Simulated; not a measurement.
# Au4Pr2, a composed functional: a self-consistent calculation at fixed positions

Program: an electronic-structure code (development build), plane waves with its own PAW datasets. The cell is strained, with displaced atoms. It was generated, and needn't be a real material.

## Input

Lengths are in Å, energies in eV and positions fractional. Keys for the starting density, mixing and convergence are left out.

```yaml
crystal:
  lattice:
    - [-2.343696, 3.443806, 4.044603]
    - [4.649194, 0.001551, -0.023157]
    - [2.346033, 3.477407, -4.072194]
  atoms:
    - { symbol: Au, position: [0.183252, 0.134967, 0.874881] }
    - { symbol: Au, position: [0.596169, 0.140966, 0.291004] }
    - { symbol: Au, position: [0.779924, 0.845975, 0.126646] }
    - { symbol: Au, position: [0.40373, 0.835991, 0.705945] }
    - { symbol: Pr, position: [0.794594, 0.555364, 0.690963] }
    - { symbol: Pr, position: [0.225467, 0.501325, 0.258927] }
kpoints:
  mp_grid: { grid: [4, 5, 4], shift: [0.5, 0.5, 0.0] }
magnetization:
  spin_polarized: false
scf:
  occupations: { method: gaussian, width: 0.182 }
  lower_state_search: standard
hamiltonian:
  pseudopotentials: { kind: paw }
  xc: { exchange: r2scan, correlation: pbesol }
basis:
  ecutwfc: 500
```

## Result

- Free energy: -66629.0715 eV per cell, -11104.8453 eV per atom (its zero depends on the PAW datasets)
- Energy extrapolated to zero smearing: -66628.8650 eV per cell
- Valence electrons: 102
- k-points at the start of the run: 40
- Spin: not polarised

Electrons near each atom are the smooth valence density's integral over a sphere (radii in Å: Au 1.40, Pr 1.40). The spheres may overlap, only waves up to 11 Å⁻¹ are summed, and the values aren't ionic charges.

| Atom | Electrons |
|---|---|
| Au 1 | 18.01 |
| Au 2 | 18.09 |
| Au 3 | 18.06 |
| Au 4 | 18.04 |
| Pr 5 | 10.42 |
| Pr 6 | 10.43 |

Long-wave Fourier components of the smooth valence density, as its integral over the cell times exp(-iG·r), in electrons:

| h k l | d, Å | Re | Im |
|---|---|---|---|
| 0 0 1 | 5.281 | 10.2 | -0.83 |
| 1 0 0 | 5.239 | -12.9 | 0.84 |
| 1 -1 -1 | 4.049 | 13.4 | -0.01 |
| 1 0 -1 | 4.047 | -9.09 | -4.70 |
| 0 1 0 | 4.014 | 19.1 | 5.02 |
| 0 1 1 | 3.860 | 2.17 | -0.64 |
| 1 -1 0 | 3.858 | -0.70 | 3.30 |
| 1 0 1 | 3.461 | 30.1 | 1.52 |
| 1 -1 -2 | 2.811 | 10.3 | -2.73 |
| 2 -1 -1 | 2.798 | -21.1 | -2.39 |
| 0 1 -1 | 2.787 | 14.6 | -0.52 |
| 1 1 0 | 2.776 | -15.9 | -1.32 |
| 0 0 2 | 2.640 | -26.0 | -2.89 |
| 0 1 2 | 2.636 | 23.2 | 1.85 |

This state isn't known to be the ground state.
